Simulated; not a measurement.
# Sr2V2O6, r2SCAN +U: a self-consistent calculation at fixed positions

Program: an electronic-structure code (development build), plane waves with its own PAW datasets. The cell matches entry 1512119 of the Crystallography Open Database, at 0.989 times its volume per atom.

## Input

Lengths are in Å, energies in eV and positions fractional. Keys for the starting density, mixing and convergence are left out.

```yaml
crystal:
  lattice:
    - [3.82538754, 3.82538754, 0.0]
    - [0.0, 3.82538754, 3.82538754]
    - [3.82538754, 0.0, 3.82538754]
  atoms:
    - { symbol: Sr, position: [0.25, 0.25, 0.25], spin: 0.0 }
    - { symbol: Sr, position: [0.75, 0.75, 0.75], spin: 0.0 }
    - { symbol: V, position: [0.0, 0.0, 0.0], spin: 2.0 }
    - { symbol: V, position: [0.5, 0.5, 0.5], spin: 2.0 }
    - { symbol: O, position: [0.25, 0.75, 0.25], spin: 0.0 }
    - { symbol: O, position: [0.75, 0.25, 0.75], spin: 0.0 }
    - { symbol: O, position: [0.25, 0.25, 0.75], spin: 0.0 }
    - { symbol: O, position: [0.75, 0.75, 0.25], spin: 0.0 }
    - { symbol: O, position: [0.25, 0.75, 0.75], spin: 0.0 }
    - { symbol: O, position: [0.75, 0.25, 0.25], spin: 0.0 }
kpoints:
  mp_grid: { grid: [4, 4, 4], shift: [0.0, 0.0, 0.0] }
magnetization:
  spin_polarized: true
scf:
  occupations: { method: cold, width: 0.1508 }
hamiltonian:
  pseudopotentials: { kind: paw }
  xc: r2scan
  hubbard:
    projectors: all-electron-ortho-atomic
    sites: [{ species: V, l: d, u_eff: 6.14 }]
basis:
  ecutwfc: 500
```

## Result

- Free energy: -16360.2069 eV per cell, -1636.0207 eV per atom (its zero depends on the PAW datasets)
- Energy extrapolated to zero smearing: -16360.2069 eV per cell
- Valence electrons: 82
- k-points at the start of the run: 36 (the crystal's symmetry wasn't imposed)
- Spin: collinear
- Total spin moment of the cell: about 2.0 μB

Electrons near each atom are the smooth valence density's integral over a sphere (radii in Å: Sr 1.40, V 1.40, O 0.95). The spheres may overlap, only waves up to 11 Å⁻¹ are summed, and the values aren't ionic charges. The spin moments are the program's own, from other spheres that don't overlap.

| Atom | Electrons | Spin moment, μB |
|---|---|---|
| Sr 1 | 8.09 | 0.00 |
| Sr 2 | 8.09 | 0.00 |
| V 3 | 13.40 | 0.86 |
| V 4 | 13.40 | 0.86 |
| O 5 | 5.82 | -0.03 |
| O 6 | 5.82 | -0.03 |
| O 7 | 5.82 | -0.03 |
| O 8 | 5.82 | -0.03 |
| O 9 | 5.83 | -0.03 |
| O 10 | 5.83 | -0.03 |

Long-wave Fourier components of the smooth valence density, as its integral over the cell times exp(-iG·r), in electrons:

| h k l | d, Å | Re | Im |
|---|---|---|---|
| 0 1 1 | 3.825 | 17.0 | 0.00 |
| 1 0 1 | 3.825 | 17.1 | 0.00 |
| 1 1 0 | 3.825 | 17.1 | 0.00 |
| 0 1 -1 | 2.705 | 14.6 | 0.00 |
| 1 0 -1 | 2.705 | 14.5 | 0.00 |
| 1 1 2 | 2.705 | 14.5 | 0.00 |
| 1 2 1 | 2.705 | 14.6 | 0.00 |
| 1 -1 0 | 2.705 | 14.6 | 0.00 |
| 2 1 1 | 2.705 | 14.5 | 0.00 |
| 1 0 2 | 2.307 | 0.03 | 0.00 |
| 1 1 -1 | 2.307 | -0.03 | 0.00 |
| 1 2 0 | 2.307 | -0.10 | 0.00 |
| 1 -1 1 | 2.307 | 0.10 | 0.00 |
| 2 0 1 | 2.307 | 0.11 | 0.00 |

This state isn't known to be the ground state.
